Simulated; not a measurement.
# LuGe3, a composed functional: a self-consistent calculation at fixed positions

Program: an electronic-structure code (development build), plane waves with its own PAW datasets. The cell is a known structure type with other elements put in, then strained and with its atoms displaced. It was generated, and needn't be a real material.

## Input

Lengths are in Å, energies in eV and positions fractional. Keys for the starting density, mixing and convergence are left out.

```yaml
crystal:
  lattice:
    - [4.161024, 0.028348, 0.009212]
    - [0.028348, 4.176375, 0.122517]
    - [0.009212, 0.122517, 4.020048]
  atoms:
    - { symbol: Lu, position: [0.966793, 0.029052, 0.009938] }
    - { symbol: Ge, position: [0.992296, 0.530292, 0.404197] }
    - { symbol: Ge, position: [0.552831, 0.977779, 0.463735] }
    - { symbol: Ge, position: [0.495101, 0.492513, 0.059871] }
kpoints:
  mp_grid: { grid: [4, 4, 5], shift: [0.0, 0.5, 0.0] }
magnetization:
  spin_polarized: false
scf:
  occupations: { method: fermi_dirac, width: 0.0279 }
  lower_state_search: "off"
hamiltonian:
  pseudopotentials: { kind: paw }
  xc: { exchange: { b88: 0.39, slater: 0.61 }, correlation: pbe }
basis:
  ecutwfc: 420
```

## Result

- Free energy: -27236.4334 eV per cell, -6809.1084 eV per atom (its zero depends on the PAW datasets)
- Energy extrapolated to zero smearing: -27236.4296 eV per cell
- Valence electrons: 67
- k-points at the start of the run: 40
- Spin: not polarised

Electrons near each atom are the smooth valence density's integral over a sphere (radii in Å: Lu 1.40, Ge 1.40). The spheres may overlap, only waves up to 11 Å⁻¹ are summed, and the values aren't ionic charges.

| Atom | Electrons |
|---|---|
| Lu 1 | 23.27 |
| Ge 2 | 13.22 |
| Ge 3 | 13.14 |
| Ge 4 | 13.15 |

Long-wave Fourier components of the smooth valence density, as its integral over the cell times exp(-iG·r), in electrons:

| h k l | d, Å | Re | Im |
|---|---|---|---|
| 0 1 0 | 4.170 | 8.64 | -0.51 |
| 1 0 0 | 4.161 | 9.01 | 8.09 |
| 0 0 1 | 4.015 | 10.1 | -14.1 |
| 0 1 1 | 2.983 | 7.33 | -0.71 |
| 1 1 0 | 2.965 | 7.70 | 4.44 |
| 1 -1 0 | 2.926 | 7.38 | 8.41 |
| 1 0 1 | 2.895 | 9.60 | -1.10 |
| 1 0 -1 | 2.883 | 7.36 | 0.83 |
| 0 1 -1 | 2.810 | 5.11 | -11.5 |
| 1 1 1 | 2.439 | 39.1 | 1.03 |
| 1 -1 -1 | 2.410 | 35.4 | 1.06 |
| 1 1 -1 | 2.335 | 35.2 | -4.02 |
| 1 -1 1 | 2.322 | 34.5 | 5.62 |
| 0 2 0 | 2.085 | 33.9 | -4.63 |

This state isn't known to be the ground state.
